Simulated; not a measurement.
# Eu2F4, PBE +U: a self-consistent calculation at fixed positions

Program: an electronic-structure code (development build), plane waves with its own PAW datasets. The cell is a known structure type with other elements put in, at an estimated volume. It was generated, and needn't be a real material.

## Input

Lengths are in Å, energies in eV and positions fractional. Keys for the starting density, mixing and convergence are left out.

```yaml
crystal:
  lattice:
    - [2.97471342, 2.97471342, 0.0]
    - [-2.97471342, 2.97471342, 0.0]
    - [0.0, 0.0, 5.94942684]
  atoms:
    - { symbol: Eu, position: [0.0, 0.0, 0.0], spin: 7.0 }
    - { symbol: Eu, position: [0.5, 0.5, 0.5], spin: -7.0 }
    - { symbol: F, position: [0.5, 0.0, 0.25] }
    - { symbol: F, position: [0.0, 0.5, 0.75] }
    - { symbol: F, position: [0.5, 0.0, 0.75] }
    - { symbol: F, position: [0.0, 0.5, 0.25] }
kpoints:
  mp_grid: { grid: [4, 4, 3], shift: [0.5, 0.5, 0.5] }
magnetization:
  spin_polarized: true
scf:
  occupations: { method: gaussian, width: 0.0239 }
hamiltonian:
  pseudopotentials: { kind: paw }
  xc: pbe
  hubbard:
    projectors: all-electron-ortho-atomic
    sites: [{ species: Eu, l: f, u_eff: 4.95 }]
basis:
  ecutwfc: 420
```

## Result

- Free energy: -20777.6804 eV per cell, -3462.9467 eV per atom (its zero depends on the PAW datasets)
- Energy extrapolated to zero smearing: -20777.6804 eV per cell
- Valence electrons: 62
- k-points at the start of the run: 6
- Spin: collinear
- Total spin moment of the cell: about 0.0 μB

Electrons near each atom are the smooth valence density's integral over a sphere (radii in Å: Eu 1.40, F 0.96). The spheres may overlap, only waves up to 11 Å⁻¹ are summed, and the values aren't ionic charges. The spin moments are the program's own, from other spheres that don't overlap.

| Atom | Electrons | Spin moment, μB |
|---|---|---|
| Eu 1 | 14.82 | 6.80 |
| Eu 2 | 14.82 | -6.80 |
| F 3 | 6.71 | 0.00 |
| F 4 | 6.71 | 0.00 |
| F 5 | 6.71 | 0.00 |
| F 6 | 6.71 | 0.00 |

Long-wave Fourier components of the smooth valence density, as its integral over the cell times exp(-iG·r), in electrons:

| h k l | d, Å | Re | Im |
|---|---|---|---|
| 1 0 1 | 3.435 | 22.0 | 0.00 |
| 1 0 -1 | 3.435 | 22.0 | 0.00 |
| 0 1 1 | 3.435 | 22.0 | 0.00 |
| 0 1 -1 | 3.435 | 22.0 | 0.00 |
| 0 0 2 | 2.975 | -2.52 | 0.00 |
| 1 1 0 | 2.975 | -2.52 | 0.00 |
| 1 -1 0 | 2.975 | -2.52 | 0.00 |
| 2 0 0 | 2.103 | 30.1 | 0.00 |
| 0 2 0 | 2.103 | 30.1 | 0.00 |
| 1 1 2 | 2.103 | 30.1 | 0.00 |
| 1 1 -2 | 2.103 | 30.1 | 0.00 |
| 1 -1 2 | 2.103 | 30.1 | 0.00 |
| 1 -1 -2 | 2.103 | 30.1 | 0.00 |
| 2 -1 1 | 1.794 | 10.1 | 0.00 |

This state isn't known to be the ground state.
